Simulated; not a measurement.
# Ge8Zr4, a composed functional: a self-consistent calculation at fixed positions

Program: an electronic-structure code (development build), plane waves with its own PAW datasets. The cell is strained, with displaced atoms. It was generated, and needn't be a real material.

## Input

Lengths are in Å, energies in eV and positions fractional. Keys for the starting density, mixing and convergence are left out.

```yaml
crystal:
  lattice:
    - [3.680986, -0.022764, 0.030027]
    - [1.885473, -7.634779, 0.033907]
    - [-0.059598, 0.018979, -7.522565]
  atoms:
    - { symbol: Ge, position: [0.776275, 0.493645, 0.408932] }
    - { symbol: Ge, position: [0.824913, 0.492866, 0.863736] }
    - { symbol: Ge, position: [0.288629, 0.481506, 0.111839] }
    - { symbol: Ge, position: [0.233875, 0.517077, 0.60527] }
    - { symbol: Zr, position: [0.14529, 0.790907, 0.344186] }
    - { symbol: Zr, position: [0.12171, 0.806001, 0.856633] }
    - { symbol: Zr, position: [0.873755, 0.230956, 0.107259] }
    - { symbol: Zr, position: [0.993104, 0.227986, 0.627976] }
    - { symbol: Ge, position: [0.50095, 0.103032, 0.380713] }
    - { symbol: Ge, position: [0.487188, 0.111807, 0.873462] }
    - { symbol: Ge, position: [0.588283, 0.886435, 0.164433] }
    - { symbol: Ge, position: [0.559789, 0.868128, 0.624037] }
kpoints:
  mp_grid: { grid: [5, 3, 3], shift: [0.0, 0.0, 0.5] }
magnetization:
  spin_polarized: false
scf:
  occupations: { method: fermi_dirac, width: 0.0112 }
  lower_state_search: "off"
hamiltonian:
  pseudopotentials: { kind: paw }
  xc: { exchange: b88, correlation: vwn5 }
basis:
  ecutwfc: 420
```

## Result

- Free energy: -51701.9703 eV per cell, -4308.4975 eV per atom (its zero depends on the PAW datasets)
- Energy extrapolated to zero smearing: -51701.9693 eV per cell
- Valence electrons: 160
- k-points at the start of the run: 23
- Spin: not polarised

Electrons near each atom are the smooth valence density's integral over a sphere (radii in Å: Ge 1.40, Zr 1.40). The spheres may overlap, only waves up to 11 Å⁻¹ are summed, and the values aren't ionic charges.

| Atom | Electrons |
|---|---|
| Ge 1 | 13.32 |
| Ge 2 | 13.24 |
| Ge 3 | 13.23 |
| Ge 4 | 13.45 |
| Zr 5 | 10.38 |
| Zr 6 | 10.19 |
| Zr 7 | 10.29 |
| Zr 8 | 10.35 |
| Ge 9 | 13.36 |
| Ge 10 | 13.37 |
| Ge 11 | 13.53 |
| Ge 12 | 13.35 |

Long-wave Fourier components of the smooth valence density, as its integral over the cell times exp(-iG·r), in electrons:

| h k l | d, Å | Re | Im |
|---|---|---|---|
| 0 1 0 | 7.623 | -3.95 | -0.19 |
| 0 0 1 | 7.522 | -4.15 | 1.28 |
| 0 1 -1 | 5.367 | 0.33 | -1.41 |
| 0 1 1 | 5.341 | 2.61 | -8.47 |
| 0 2 0 | 3.812 | 21.3 | 7.28 |
| 0 0 2 | 3.761 | -0.27 | 0.07 |
| 1 1 0 | 3.587 | -21.5 | 1.80 |
| 1 0 0 | 3.568 | -13.4 | 2.53 |
| 0 2 -1 | 3.406 | -6.64 | 2.83 |
| 0 2 1 | 3.393 | 2.19 | 1.93 |
| 0 1 -2 | 3.379 | -13.1 | -13.7 |
| 0 1 2 | 3.366 | -9.47 | -3.82 |
| 1 1 -1 | 3.259 | -1.31 | 10.1 |
| 1 0 -1 | 3.242 | -1.70 | -6.45 |

This state isn't known to be the ground state.
